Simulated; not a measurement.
# Ta2S6Zn2, r2SCAN: a self-consistent calculation at fixed positions

Program: an electronic-structure code (development build), plane waves with its own PAW datasets. The cell is a known structure type with other elements put in, then strained and with its atoms displaced. It was generated, and needn't be a real material.

## Input

Lengths are in Å, energies in eV and positions fractional. Keys for the starting density, mixing and convergence are left out.

```yaml
crystal:
  lattice:
    - [3.368873, 0.010022, -0.004792]
    - [1.663563, -6.96999, -0.015548]
    - [0.011, -0.014495, -7.758544]
  atoms:
    - { symbol: Ta, position: [0.295104, 0.473196, 0.757443] }
    - { symbol: Ta, position: [0.719397, 0.513154, 0.256437] }
    - { symbol: S, position: [0.867318, 0.223757, 0.743434] }
    - { symbol: S, position: [0.054634, 0.794641, 0.257828] }
    - { symbol: Zn, position: [0.009217, 0.99165, 0.484443] }
    - { symbol: Zn, position: [0.007918, 0.004401, 0.993558] }
    - { symbol: S, position: [0.655256, 0.665381, 0.57026] }
    - { symbol: S, position: [0.36817, 0.343578, 0.070408] }
    - { symbol: S, position: [0.302951, 0.346794, 0.423472] }
    - { symbol: S, position: [0.672865, 0.662087, 0.928997] }
kpoints:
  mp_grid: { grid: [6, 3, 3], shift: [0.0, 0.5, 0.5] }
magnetization:
  spin_polarized: false
scf:
  occupations: { method: cold, width: 0.1671 }
  lower_state_search: "off"
hamiltonian:
  pseudopotentials: { kind: paw }
  xc: r2scan
basis:
  ecutwfc: 500
```

## Result

- Free energy: -31981.5463 eV per cell, -3198.1546 eV per atom (its zero depends on the PAW datasets)
- Energy extrapolated to zero smearing: -31981.5466 eV per cell
- Valence electrons: 86
- k-points at the start of the run: 28
- Spin: not polarised

Electrons near each atom are the smooth valence density's integral over a sphere (radii in Å: Ta 1.40, S 1.32, Zn 1.40). The spheres may overlap, only waves up to 11 Å⁻¹ are summed, and the values aren't ionic charges.

| Atom | Electrons |
|---|---|
| Ta 1 | 11.32 |
| Ta 2 | 11.29 |
| S 3 | 5.57 |
| S 4 | 5.49 |
| Zn 5 | 11.03 |
| Zn 6 | 10.91 |
| S 7 | 5.43 |
| S 8 | 5.52 |
| S 9 | 5.54 |
| S 10 | 5.45 |

Long-wave Fourier components of the smooth valence density, as its integral over the cell times exp(-iG·r), in electrons:

| h k l | d, Å | Re | Im |
|---|---|---|---|
| 0 0 1 | 7.758 | -0.28 | -0.80 |
| 0 1 0 | 6.975 | -9.03 | -0.48 |
| 0 1 1 | 5.197 | 4.60 | -1.88 |
| 0 1 -1 | 5.177 | -4.85 | -0.39 |
| 0 0 2 | 3.879 | 3.78 | 4.31 |
| 0 2 0 | 3.487 | 21.3 | 2.75 |
| 0 1 2 | 3.396 | 26.2 | 2.23 |
| 0 1 -2 | 3.385 | 27.1 | 0.21 |
| 1 0 0 | 3.279 | 12.8 | 0.53 |
| 1 1 0 | 3.270 | 18.1 | 0.14 |
| 0 2 1 | 3.185 | 4.12 | -2.62 |
| 0 2 -1 | 3.176 | -3.44 | 0.00 |
| 1 0 1 | 3.022 | 5.05 | -1.72 |
| 1 0 -1 | 3.018 | -6.69 | 1.87 |

This state isn't known to be the ground state.
